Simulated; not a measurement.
# YO3Cr2, PBE with spin-orbit coupling: a self-consistent calculation at fixed positions

Program: an electronic-structure code (development build), plane waves with its own PAW datasets. The cell is a known structure type with other elements put in, at an estimated volume. It was generated, and needn't be a real material.

## Input

Lengths are in Å, energies in eV and positions fractional. Keys for the starting density, mixing and convergence are left out.

```yaml
crystal:
  lattice:
    - [3.18031075, 0.0, 0.0]
    - [-1.59015538, 2.75423087, 0.0]
    - [0.0, 0.0, 8.11829892]
  atoms:
    - { symbol: "Y", position: [0.0, 0.0, 0.5] }
    - { symbol: O, position: [0.33333, 0.66667, 0.665] }
    - { symbol: O, position: [0.66667, 0.33333, 0.335] }
    - { symbol: O, position: [0.0, 0.0, 0.0] }
    - { symbol: Cr, position: [0.33333, 0.66667, 0.1647], spin: 3, spin_axis: [0.0, 0.0, 1.0] }
    - { symbol: Cr, position: [0.66667, 0.33333, 0.8353], spin: 3, spin_axis: [0.0, 0.0, 1.0] }
kpoints:
  mp_grid: { grid: [6, 6, 3], shift: [0.0, 0.0, 0.5] }
magnetization:
  noncollinear: true
  spin_orbit: true
scf:
  occupations: { method: methfessel_paxton, width: 0.1309 }
hamiltonian:
  pseudopotentials: { kind: paw_fr }
  xc: pbe
basis:
  ecutwfc: 420
```

## Result

- Free energy: -12309.3842 eV per cell, -2051.5640 eV per atom (its zero depends on the PAW datasets)
- Energy extrapolated to zero smearing: -12309.3842 eV per cell
- Valence electrons: 57
- k-points at the start of the run: 17
- Spin: spinor wavefunctions
- Total spin moment of the cell: about (0.0, 0.0, 7.8) μB

Electrons near each atom are the smooth valence density's integral over a sphere (radii in Å: Y 1.40, O 0.95, Cr 1.40). The spheres may overlap, only waves up to 11 Å⁻¹ are summed, and the values aren't ionic charges. The spin moments are the program's own, under a smooth weight round each atom that overlaps its neighbours', so an atom can show some of a neighbour's spin and they needn't add up to the total.

| Atom | Electrons | Spin moment (x, y, z), μB |
|---|---|---|
| Y 1 | 9.35 | 0.00, 0.00, -0.07 |
| O 2 | 5.72 | 0.00, 0.00, 0.19 |
| O 3 | 5.72 | 0.00, 0.00, 0.19 |
| O 4 | 5.59 | 0.00, 0.00, 0.36 |
| Cr 5 | 13.10 | 0.00, 0.00, 3.36 |
| Cr 6 | 13.10 | 0.00, 0.00, 3.36 |

Long-wave Fourier components of the smooth valence density, as its integral over the cell times exp(-iG·r), in electrons:

| h k l | d, Å | Re | Im |
|---|---|---|---|
| 0 0 1 | 8.118 | 3.57 | 0.00 |
| 0 0 2 | 4.059 | -3.25 | 0.00 |
| 0 1 0 | 2.754 | -4.13 | 0.00 |
| 1 0 0 | 2.754 | -4.13 | 0.00 |
| 1 -1 0 | 2.754 | -4.13 | 0.00 |
| 0 0 3 | 2.706 | -9.77 | 0.00 |
| 0 1 1 | 2.608 | 3.97 | 0.00 |
| 0 1 -1 | 2.608 | -9.46 | 0.00 |
| 1 0 1 | 2.608 | -9.46 | 0.00 |
| 1 0 -1 | 2.608 | 3.97 | 0.00 |
| 1 -1 1 | 2.608 | 3.97 | 0.00 |
| 1 -1 -1 | 2.608 | -9.46 | 0.00 |
| 0 1 2 | 2.279 | 29.6 | 0.00 |
| 0 1 -2 | 2.279 | -4.56 | 0.00 |

This state isn't known to be the ground state.
